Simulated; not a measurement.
# NbH, a composed functional: a self-consistent calculation at fixed positions

Program: an electronic-structure code (development build), plane waves with its own PAW datasets. The cell is a known structure type with other elements put in, at an estimated volume. It was generated, and needn't be a real material.

## Input

Lengths are in Å, energies in eV and positions fractional. Keys for the starting density, mixing and convergence are left out.

```yaml
crystal:
  lattice:
    - [0.0, 2.111655, 2.111655]
    - [2.111655, 0.0, 2.111655]
    - [2.111655, 2.111655, 0.0]
  atoms:
    - { symbol: Nb, position: [0.5, 0.5, 0.5] }
    - { symbol: H, position: [0.0, 0.0, 0.0] }
kpoints:
  mp_grid: { grid: [7, 7, 7], shift: [0.0, 0.0, 0.0] }
magnetization:
  spin_polarized: false
scf:
  occupations: { method: fermi_dirac }
  lower_state_search: "off"
hamiltonian:
  pseudopotentials: { kind: paw }
  xc: { exchange: { slater: 0.64, rpbe: 0.36 }, correlation: lyp }
basis:
  ecutwfc: 420
```

## Result

- Free energy: -4469.0129 eV per cell, -2234.5064 eV per atom (its zero depends on the PAW datasets)
- Energy extrapolated to zero smearing: -4468.9859 eV per cell
- Valence electrons: 14
- k-points at the start of the run: 20
- Spin: not polarised

Electrons near each atom are the smooth valence density's integral over a sphere (radii in Å: Nb 1.40, H 0.66). The spheres may overlap, only waves up to 11 Å⁻¹ are summed, and the values aren't ionic charges.

| Atom | Electrons |
|---|---|
| Nb 1 | 11.63 |
| H 2 | 0.71 |

Long-wave Fourier components of the smooth valence density, as the integral over the cell of the density times exp(-iG·r), in electrons:

| h k l | d, Å | Re | Im |
|---|---|---|---|
| 0 0 1 | 2.438 | -4.67 | 0.00 |
| 0 1 0 | 2.438 | -4.67 | 0.00 |
| 1 0 0 | 2.438 | -4.67 | 0.00 |
| 1 1 1 | 2.438 | -4.67 | 0.00 |
| 0 1 1 | 2.112 | 4.48 | 0.00 |
| 1 0 1 | 2.112 | 4.48 | 0.00 |
| 1 1 0 | 2.112 | 4.48 | 0.00 |
| 1 2 1 | 1.493 | 2.06 | 0.00 |
| 2 1 1 | 1.493 | 2.06 | 0.00 |
| 0 1 -1 | 1.493 | 2.06 | 0.00 |
| 1 0 -1 | 1.493 | 2.06 | 0.00 |
| 1 1 2 | 1.493 | 2.06 | 0.00 |
| 1 -1 0 | 1.493 | 2.06 | 0.00 |
| 0 1 2 | 1.273 | -0.71 | 0.00 |

This state isn't known to be the ground state.
